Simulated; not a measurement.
# PdN2Be2, PBE0: a self-consistent calculation at fixed positions

Program: an electronic-structure code (development build), plane waves with its own PAW datasets. The cell is a known structure type with other elements put in, then strained and with its atoms displaced. It was generated, and needn't be a real material.

## Input

Lengths are in Å, energies in eV and positions fractional. Keys for the starting density, mixing and convergence are left out.

```yaml
crystal:
  lattice:
    - [1.413921, 2.543663, 0.000507]
    - [-1.485475, 2.584975, 0.006056]
    - [-0.009553, 0.006523, 5.289027]
  atoms:
    - { symbol: Pd, position: [0.136225, 0.874019, 0.008518] }
    - { symbol: "N", position: [0.338641, 0.332368, 0.275353] }
    - { symbol: "N", position: [0.575999, 0.689063, 0.728055] }
    - { symbol: Be, position: [0.477477, 0.26771, 0.600051] }
    - { symbol: Be, position: [0.716087, 0.634241, 0.380738] }
kpoints:
  mp_grid: { grid: [5, 5, 2], shift: [0, 0, 0] }
magnetization:
  spin_polarized: false
scf:
  occupations: { method: fermi_dirac }
hamiltonian:
  pseudopotentials: { kind: paw }
  xc: pbe0
basis:
  ecutwfc: 420
```

## Result

The hybrid ran on the mesh above. Its free energy and density were then corrected to a 7×7×4 mesh, by adding the change that a PBE run showed between the two meshes.

- Free energy: -7926.7106 eV per cell, -1585.3421 eV per atom (its zero depends on the PAW datasets)
- Valence electrons: 32
- k-points at the start of the run: 26
- Spin: not polarised

Electrons near each atom are the smooth valence density's integral over a sphere (radii in Å: Pd 1.40, N 1.02, Be 1.31). The spheres may overlap, only waves up to 11 Å⁻¹ are summed, and the values aren't ionic charges.

| Atom | Electrons |
|---|---|
| Pd 1 | 17.90 |
| N 2 | 5.17 |
| N 3 | 5.18 |
| Be 4 | 3.80 |
| Be 5 | 3.56 |

Long-wave Fourier components of the smooth valence density, as its integral over the cell times exp(-iG·r), in electrons:

| h k l | d, Å | Re | Im |
|---|---|---|---|
| 0 0 1 | 5.289 | 12.0 | -0.92 |
| 0 0 2 | 2.644 | 4.63 | -0.95 |
| 1 1 0 | 2.563 | 8.13 | -0.95 |
| 0 1 0 | 2.554 | 4.16 | 7.25 |
| 1 0 0 | 2.493 | 1.90 | -8.32 |
| 1 1 1 | 2.309 | 13.8 | 0.00 |
| 1 1 -1 | 2.305 | 4.78 | -1.27 |
| 0 1 1 | 2.304 | 2.76 | 6.59 |
| 0 1 -1 | 2.296 | 10.8 | 6.39 |
| 1 0 -1 | 2.257 | 10.1 | -5.23 |
| 1 0 1 | 2.253 | 3.02 | -7.83 |
| 1 1 2 | 1.843 | 6.27 | -1.17 |
| 0 1 2 | 1.841 | 7.51 | 3.89 |
| 1 1 -2 | 1.838 | 8.60 | 0.82 |

This state isn't known to be the ground state.
